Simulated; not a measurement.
# Li2GeTeB6, a composed functional: a self-consistent calculation at fixed positions

Program: an electronic-structure code (development build), plane waves with its own PAW datasets. The cell is a known structure type with other elements put in, at an estimated volume. It was generated, and needn't be a real material.

## Input

Lengths are in Å, energies in eV and positions fractional. Keys for the starting density, mixing and convergence are left out.

```yaml
crystal:
  lattice:
    - [2.477897, 4.291841, 0.0]
    - [-2.477897, 4.291841, 0.0]
    - [0.0, -2.861227, 4.739876]
  atoms:
    - { symbol: Li, position: [0.30167, 0.30167, 0.90501] }
    - { symbol: Li, position: [0.03233, 0.03233, 0.09699] }
    - { symbol: Ge, position: [0.50701, 0.50701, 0.52103] }
    - { symbol: Te, position: [0.82695, 0.82695, 0.48085] }
    - { symbol: B, position: [0.873, 0.617, 0.725] }
    - { symbol: B, position: [0.235, 0.873, 0.725] }
    - { symbol: B, position: [0.617, 0.235, 0.725] }
    - { symbol: B, position: [0.103, 0.455, 0.275] }
    - { symbol: B, position: [0.717, 0.103, 0.275] }
    - { symbol: B, position: [0.455, 0.717, 0.275] }
kpoints:
  mp_grid: { grid: [5, 5, 4], shift: [0.5, 0.5, 0.0] }
magnetization:
  spin_polarized: false
scf:
  occupations: { method: fermi_dirac }
  lower_state_search: "off"
hamiltonian:
  pseudopotentials: { kind: paw }
  xc: { exchange: r2scan, correlation: pbe }
basis:
  ecutwfc: 500
```

## Result

- Free energy: -12617.9509 eV per cell, -1261.7951 eV per atom (its zero depends on the PAW datasets)
- Energy extrapolated to zero smearing: -12617.8922 eV per cell
- Valence electrons: 54
- k-points at the start of the run: 51
- Spin: not polarised

Electrons near each atom are the smooth valence density's integral over a sphere (radii in Å: Li 1.40, Ge 1.40, Te 1.40, B 1.15). The spheres may overlap, only waves up to 11 Å⁻¹ are summed, and the values aren't ionic charges.

| Atom | Electrons |
|---|---|
| Li 1 | 3.58 |
| Li 2 | 3.63 |
| Ge 3 | 14.98 |
| Te 4 | 15.98 |
| B 5 | 3.12 |
| B 6 | 3.11 |
| B 7 | 3.11 |
| B 8 | 3.11 |
| B 9 | 3.11 |
| B 10 | 3.11 |

Long-wave Fourier components of the smooth valence density, as its integral over the cell times exp(-iG·r), in electrons:

| h k l | d, Å | Re | Im |
|---|---|---|---|
| 0 0 1 | 4.740 | -22.1 | 0.03 |
| 1 0 0 | 4.109 | -4.93 | 9.11 |
| 1 1 -1 | 4.109 | -4.93 | -9.10 |
| 0 1 0 | 4.109 | -4.94 | 9.11 |
| 1 0 -1 | 3.674 | 5.39 | -9.25 |
| 0 1 -1 | 3.674 | 5.39 | -9.25 |
| 1 1 0 | 3.674 | 5.38 | 9.25 |
| 1 0 1 | 2.738 | 7.48 | -12.4 |
| 0 1 1 | 2.738 | 7.49 | -12.4 |
| 1 1 -2 | 2.738 | 7.48 | 12.4 |
| 1 -1 0 | 2.478 | 17.1 | 0.03 |
| 2 1 -1 | 2.478 | 17.1 | -0.02 |
| 1 2 -1 | 2.478 | 17.1 | 0.03 |
| 1 0 -2 | 2.371 | -3.90 | 4.82 |

This state isn't known to be the ground state.
